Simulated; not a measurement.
# Na2C4N4Ag2, PBE: a self-consistent calculation at fixed positions

Program: an electronic-structure code (development build), plane waves with its own PAW datasets. The cell is a crystal's, with a point defect. It was generated, and needn't be a real material.

## Input

Lengths are in Å, energies in eV and positions fractional. Keys for the starting density, mixing and convergence are left out.

```yaml
crystal:
  lattice:
    - [-0.001745, 3.785979, -0.000427]
    - [3.325224, -1.894534, 0.006663]
    - [0.593706, 0.001702, -17.564558]
  atoms:
    - { symbol: Na, position: [0.993362, 0.028887, 0.245979] }
    - { symbol: Na, position: [0.032263, 0.003049, 0.753221] }
    - { symbol: C, position: [0.804123, 0.385215, 0.890282] }
    - { symbol: C, position: [0.434128, 0.623125, 0.608206] }
    - { symbol: "N", position: [0.213173, 0.591618, 0.106718] }
    - { symbol: C, position: [0.591073, 0.393274, 0.394023] }
    - { symbol: Ag, position: [0.498534, 0.500675, 0.50531] }
    - { symbol: Ag, position: [0.013935, 0.513568, 0.001493] }
    - { symbol: "N", position: [0.6709, 0.325706, 0.825587] }
    - { symbol: "N", position: [0.370042, 0.670094, 0.674593] }
    - { symbol: "N", position: [0.305711, 0.668823, 0.173034] }
    - { symbol: C, position: [0.65577, 0.333639, 0.32912] }
kpoints:
  mp_grid: { grid: [6, 5, 1], shift: [0.5, 0.5, 0.0] }
magnetization:
  spin_polarized: false
scf:
  occupations: { method: fermi_dirac, width: 0.0624 }
  lower_state_search: "off"
hamiltonian:
  pseudopotentials: { kind: paw }
  xc: pbe
total_charge: -1
basis:
  ecutwfc: 420
```

## Result

- Free energy: -20683.5970 eV per cell, -1723.6331 eV per atom (its zero depends on the PAW datasets)
- Energy extrapolated to zero smearing: -20683.5695 eV per cell
- Valence electrons: 93
- k-points at the start of the run: 15
- Spin: not polarised

Electrons near each atom are the smooth valence density's integral over a sphere (radii in Å: Na 1.40, C 1.06, N 1.02, Ag 1.40). The spheres may overlap, only waves up to 11 Å⁻¹ are summed, and the values aren't ionic charges.

| Atom | Electrons |
|---|---|
| Na 1 | 8.31 |
| Na 2 | 8.26 |
| C 3 | 4.37 |
| C 4 | 4.46 |
| N 5 | 5.34 |
| C 6 | 4.30 |
| Ag 7 | 18.34 |
| Ag 8 | 18.22 |
| N 9 | 5.21 |
| N 10 | 5.21 |
| N 11 | 5.25 |
| C 12 | 4.24 |

Long-wave Fourier components of the smooth valence density, as its integral over the cell times exp(-iG·r), in electrons:

| h k l | d, Å | Re | Im |
|---|---|---|---|
| 0 0 1 | 17.566 | 1.49 | 0.82 |
| 0 0 2 | 8.783 | 12.0 | -3.10 |
| 0 0 3 | 5.855 | -2.22 | -0.44 |
| 0 0 4 | 4.391 | 28.5 | -2.11 |
| 0 0 5 | 3.513 | 1.65 | 1.02 |
| 0 1 0 | 3.323 | -28.4 | 0.95 |
| 1 -1 0 | 3.291 | 3.91 | 2.26 |
| 1 0 0 | 3.288 | 3.81 | -3.61 |
| 0 1 1 | 3.284 | -0.77 | 0.95 |
| 0 1 -1 | 3.246 | -0.32 | 0.58 |
| 1 -1 -1 | 3.244 | -34.1 | -0.77 |
| 1 0 1 | 3.241 | 30.1 | -4.29 |
| 1 -1 1 | 3.225 | -30.0 | 1.50 |
| 1 0 -1 | 3.223 | 33.6 | 0.03 |

This state isn't known to be the ground state.
